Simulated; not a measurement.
# TeO2Re2, a composed functional +U: a self-consistent calculation at fixed positions

Program: an electronic-structure code (development build), plane waves with its own PAW datasets. The cell is a known structure type with other elements put in, at an estimated volume. It was generated, and needn't be a real material.

## Input

Lengths are in Å, energies in eV and positions fractional. Keys for the starting density, mixing and convergence are left out.

```yaml
crystal:
  lattice:
    - [0.0, 3.56563694, 0.0]
    - [3.56563694, 0.0, 0.0]
    - [1.78281797, 1.78281797, -5.63600411]
  atoms:
    - { symbol: Te, position: [0.0, 0.0, 0.0] }
    - { symbol: O, position: [0.25, 0.75, 0.5] }
    - { symbol: O, position: [0.75, 0.25, 0.5] }
    - { symbol: Re, position: [0.33839, 0.33839, 0.32322] }
    - { symbol: Re, position: [0.66161, 0.66161, 0.67678] }
kpoints:
  mp_grid: { grid: [5, 5, 3], shift: [0.0, 0.0, 0.0] }
magnetization:
  spin_polarized: false
scf:
  occupations: { method: tetrahedron }
  lower_state_search: "off"
hamiltonian:
  pseudopotentials: { kind: paw }
  xc:
    exchange: { pbe: { weight: 1.0, kappa: 1.049, mu: 0.1582 } }
    correlation: pbe
  hubbard:
    projectors: all-electron-ortho-atomic
    sites: [{ species: Re, l: d, u: 1.92, j: 0.72 }]
basis:
  ecutwfc: 420
```

## Result

- Free energy: -29602.5634 eV per cell, -5920.5127 eV per atom (its zero depends on the PAW datasets)
- Valence electrons: 58
- k-points at the start of the run: 24
- Spin: not polarised

Electrons near each atom are the smooth valence density's integral over a sphere (radii in Å: Te 1.40, O 0.95, Re 1.40). The spheres may overlap, only waves up to 11 Å⁻¹ are summed, and the values aren't ionic charges.

| Atom | Electrons |
|---|---|
| Te 1 | 14.08 |
| O 2 | 5.82 |
| O 3 | 5.82 |
| Re 4 | 13.85 |
| Re 5 | 13.85 |

Eigenvalues of the Hubbard occupation matrices (for one spin):

- Re 4 5d: 0.29 0.41 0.41 0.86 0.86
- Re 5 5d: 0.29 0.41 0.41 0.86 0.86

Long-wave Fourier components of the smooth valence density, as its integral over the cell times exp(-iG·r), in electrons:

| h k l | d, Å | Re | Im |
|---|---|---|---|
| 0 0 1 | 5.636 | -8.45 | 0.00 |
| 0 1 0 | 3.400 | 0.58 | 0.00 |
| 0 1 1 | 3.400 | 0.58 | 0.00 |
| 1 0 0 | 3.400 | 0.58 | 0.00 |
| 1 0 1 | 3.400 | 0.58 | 0.00 |
| 0 0 2 | 2.818 | 8.08 | 0.00 |
| 0 1 2 | 2.586 | 21.7 | 0.00 |
| 0 1 -1 | 2.586 | 21.7 | 0.00 |
| 1 0 2 | 2.586 | 21.7 | 0.00 |
| 1 0 -1 | 2.586 | 21.7 | 0.00 |
| 1 1 1 | 2.521 | 13.8 | 0.00 |
| 1 -1 0 | 2.521 | 13.8 | 0.00 |
| 1 -1 1 | 2.301 | 8.93 | 0.00 |
| 1 -1 -1 | 2.301 | 8.93 | 0.00 |

This state isn't known to be the ground state.
